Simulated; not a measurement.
# Ca2O2, r2SCAN: a self-consistent calculation at fixed positions

Program: an electronic-structure code (development build), plane waves with its own PAW datasets. The cell is strained, with displaced atoms. It was generated, and needn't be a real material.

## Input

Lengths are in Å, energies in eV and positions fractional. Keys for the starting density, mixing and convergence are left out.

```yaml
crystal:
  lattice:
    - [-2.601275, -0.042636, 2.519425]
    - [2.601348, 0.052495, 2.519497]
    - [0.095131, 5.114877, 0.009859]
  atoms:
    - { symbol: Ca, position: [0.033526, 0.073578, 0.078781] }
    - { symbol: Ca, position: [0.53086, 0.532156, 0.479605] }
    - { symbol: O, position: [0.064709, 0.060159, 0.456067] }
    - { symbol: O, position: [0.468773, 0.494199, 0.039474] }
kpoints:
  mp_grid: { grid: [5, 5, 4], shift: [0.0, 0.5, 0.5] }
magnetization:
  spin_polarized: false
scf:
  occupations: { method: gaussian, width: 0.0114 }
  lower_state_search: "off"
hamiltonian:
  pseudopotentials: { kind: paw }
  xc: r2scan
basis:
  ecutwfc: 500
```

## Result

- Free energy: -4786.5226 eV per cell, -1196.6306 eV per atom (its zero depends on the PAW datasets)
- Energy extrapolated to zero smearing: -4786.5226 eV per cell
- Valence electrons: 32
- k-points at the start of the run: 50
- Spin: not polarised

Electrons near each atom are the smooth valence density's integral over a sphere (radii in Å: Ca 1.40, O 0.95). The spheres may overlap, only waves up to 11 Å⁻¹ are summed, and the values aren't ionic charges.

| Atom | Electrons |
|---|---|
| Ca 1 | 8.94 |
| Ca 2 | 8.49 |
| O 3 | 5.71 |
| O 4 | 5.64 |

Long-wave Fourier components of the smooth valence density, as its integral over the cell times exp(-iG·r), in electrons:

| h k l | d, Å | Re | Im |
|---|---|---|---|
| 0 0 1 | 5.112 | -0.74 | -7.67 |
| 1 0 0 | 3.619 | -0.29 | -3.19 |
| 0 1 0 | 3.619 | -0.85 | -3.71 |
| 0 1 1 | 2.994 | -0.24 | -3.61 |
| 1 0 -1 | 2.986 | 3.00 | 0.74 |
| 1 0 1 | 2.922 | 0.72 | -3.13 |
| 0 1 -1 | 2.915 | 2.81 | -0.13 |
| 1 -1 0 | 2.600 | 18.1 | 1.83 |
| 0 0 2 | 2.556 | 14.5 | -2.64 |
| 1 1 0 | 2.519 | 15.0 | -6.78 |
| 1 -1 -1 | 2.353 | -1.28 | 6.18 |
| 1 -1 1 | 2.284 | 0.01 | -2.82 |
| 1 1 1 | 2.263 | -1.95 | -1.10 |
| 1 1 -1 | 2.256 | 1.91 | 6.15 |

This state isn't known to be the ground state.
